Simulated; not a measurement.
# Mo2Ta2N2, HSE06: a self-consistent calculation at fixed positions

Program: an electronic-structure code (development build), plane waves with its own PAW datasets. The cell is strained, with displaced atoms. It was generated, and needn't be a real material.

## Input

Lengths are in Å, energies in eV and positions fractional. Keys for the starting density, mixing and convergence are left out.

```yaml
crystal:
  lattice:
    - [2.999378, 0.022408, -0.029434]
    - [0.022408, 3.039795, -0.001477]
    - [-0.074516, -0.003739, 7.622729]
  atoms:
    - { symbol: Mo, position: [0.988828, 0.478817, 0.890726] }
    - { symbol: Mo, position: [0.47259, 0.054308, 0.107514] }
    - { symbol: Ta, position: [0.012696, 0.477671, 0.356439] }
    - { symbol: Ta, position: [0.537169, 0.032716, 0.662206] }
    - { symbol: "N", position: [0.963654, 0.524384, 0.624545] }
    - { symbol: "N", position: [0.46437, 0.999891, 0.388197] }
kpoints:
  mp_grid: { grid: [4, 4, 2], shift: [0, 0, 0] }
magnetization:
  spin_polarized: false
scf:
  occupations: { method: fermi_dirac }
hamiltonian:
  pseudopotentials: { kind: paw }
  xc: hse06
basis:
  ecutwfc: 420
```

## Result

The hybrid ran on the mesh above. Its free energy and density were then corrected to a 6×6×3 mesh, by adding the change that a PBE run showed between the two meshes.

- Free energy: -30552.4189 eV per cell, -5092.0698 eV per atom (its zero depends on the PAW datasets)
- Valence electrons: 64
- k-points at the start of the run: 20
- Spin: not polarised

Electrons near each atom are the smooth valence density's integral over a sphere (radii in Å: Mo 1.40, Ta 1.40, N 1.02). The spheres may overlap, only waves up to 11 Å⁻¹ are summed, and the values aren't ionic charges.

| Atom | Electrons |
|---|---|
| Mo 1 | 13.25 |
| Mo 2 | 13.05 |
| Ta 3 | 11.90 |
| Ta 4 | 12.01 |
| N 5 | 5.39 |
| N 6 | 5.31 |

Long-wave Fourier components of the smooth valence density, as its integral over the cell times exp(-iG·r), in electrons:

| h k l | d, Å | Re | Im |
|---|---|---|---|
| 0 0 1 | 7.622 | -0.32 | 1.16 |
| 0 0 2 | 3.811 | -1.07 | 0.66 |
| 0 1 0 | 3.039 | -0.43 | -5.52 |
| 1 0 0 | 2.999 | 0.25 | 0.27 |
| 0 1 -1 | 2.824 | 1.03 | 1.42 |
| 0 1 1 | 2.823 | -0.69 | -5.10 |
| 1 0 -1 | 2.809 | 3.27 | -4.36 |
| 1 0 1 | 2.772 | -4.10 | 2.40 |
| 0 0 3 | 2.541 | 7.49 | -2.28 |
| 1 0 -2 | 2.379 | -0.82 | -15.2 |
| 0 1 -2 | 2.377 | 0.41 | 14.2 |
| 0 1 2 | 2.375 | -1.42 | -14.1 |
| 1 0 2 | 2.334 | 1.67 | 13.4 |
| 1 1 0 | 2.151 | -21.9 | 0.59 |

This state isn't known to be the ground state.
